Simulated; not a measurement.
# BaRhF6, PBE with spin-orbit coupling: a self-consistent calculation at fixed positions

Program: an electronic-structure code (development build), plane waves with its own PAW datasets. The cell is a known structure type with other elements put in, at an estimated volume. It was generated, and needn't be a real material.

## Input

Lengths are in Å, energies in eV and positions fractional. Keys for the starting density, mixing and convergence are left out.

```yaml
crystal:
  lattice:
    - [2.73278908, 4.733329, 0.0]
    - [-2.73278908, 4.733329, 0.0]
    - [-2.73278908, 1.57777235, 4.90462356]
  atoms:
    - { symbol: Ba, position: [0.5, 0.0, 0.5] }
    - { symbol: Rh, position: [0.0, 0.0, 0.0], spin: 1, spin_axis: [-0.46858, 0.27053, 0.84098] }
    - { symbol: F, position: [0.238, 0.1248, 0.7609] }
    - { symbol: F, position: [0.6372, 0.4771, 0.7609] }
    - { symbol: F, position: [0.8857, 0.8763, 0.7609] }
    - { symbol: F, position: [0.762, 0.8752, 0.2391] }
    - { symbol: F, position: [0.3628, 0.5229, 0.2391] }
    - { symbol: F, position: [0.1143, 0.1237, 0.2391] }
kpoints:
  mp_grid: { grid: [4, 5, 4], shift: [0.5, 0.0, 0.0] }
magnetization:
  noncollinear: true
  spin_orbit: true
scf:
  occupations: { method: fermi_dirac, width: 0.1267 }
hamiltonian:
  pseudopotentials: { kind: paw_fr }
  xc: pbe
basis:
  ecutwfc: 420
```

## Result

- Free energy: -17208.6133 eV per cell, -2151.0767 eV per atom (its zero depends on the PAW datasets)
- Energy extrapolated to zero smearing: -17208.4883 eV per cell
- Valence electrons: 69
- k-points at the start of the run: 40
- Spin: spinor wavefunctions
- Total spin moment of the cell: about (0.0, 0.0, 0.8) μB

Electrons near each atom are the smooth valence density's integral over a sphere (radii in Å: Ba 1.40, Rh 1.40, F 0.96). The spheres may overlap, only waves up to 11 Å⁻¹ are summed, and the values aren't ionic charges. The spin moments are the program's own, under a smooth weight round each atom that overlaps its neighbours', so an atom can show some of a neighbour's spin and they needn't add up to the total.

| Atom | Electrons | Spin moment (x, y, z), μB |
|---|---|---|
| Ba 1 | 7.87 | 0.00, 0.00, 0.01 |
| Rh 2 | 16.21 | 0.00, 0.01, 0.46 |
| F 3 | 6.70 | 0.00, 0.00, 0.06 |
| F 4 | 6.70 | 0.00, 0.00, 0.06 |
| F 5 | 6.70 | 0.00, 0.00, 0.06 |
| F 6 | 6.70 | 0.00, 0.00, 0.06 |
| F 7 | 6.70 | 0.00, 0.00, 0.06 |
| F 8 | 6.70 | 0.00, 0.00, 0.06 |

Long-wave Fourier components of the smooth valence density, as the integral over the cell of the density times exp(-iG·r), in electrons:

| h k l | d, Å | Re | Im |
|---|---|---|---|
| 0 0 1 | 4.905 | 9.91 | 0.00 |
| 1 1 0 | 4.506 | 9.47 | 0.00 |
| 0 1 1 | 4.506 | 9.47 | 0.00 |
| 1 0 0 | 4.506 | 9.47 | 0.00 |
| 0 1 0 | 3.981 | 23.0 | 0.00 |
| 1 0 -1 | 3.981 | 23.0 | 0.00 |
| 1 1 1 | 3.981 | 23.0 | 0.00 |
| 1 1 -1 | 2.905 | 9.09 | 0.00 |
| 0 1 2 | 2.905 | 9.09 | 0.00 |
| 1 0 1 | 2.905 | 9.09 | 0.00 |
| 1 -1 -1 | 2.733 | -1.83 | 0.00 |
| 1 2 1 | 2.733 | -1.83 | 0.00 |
| 2 1 0 | 2.733 | -1.83 | 0.00 |
| 0 1 -1 | 2.499 | 5.31 | 0.00 |

This state isn't known to be the ground state.
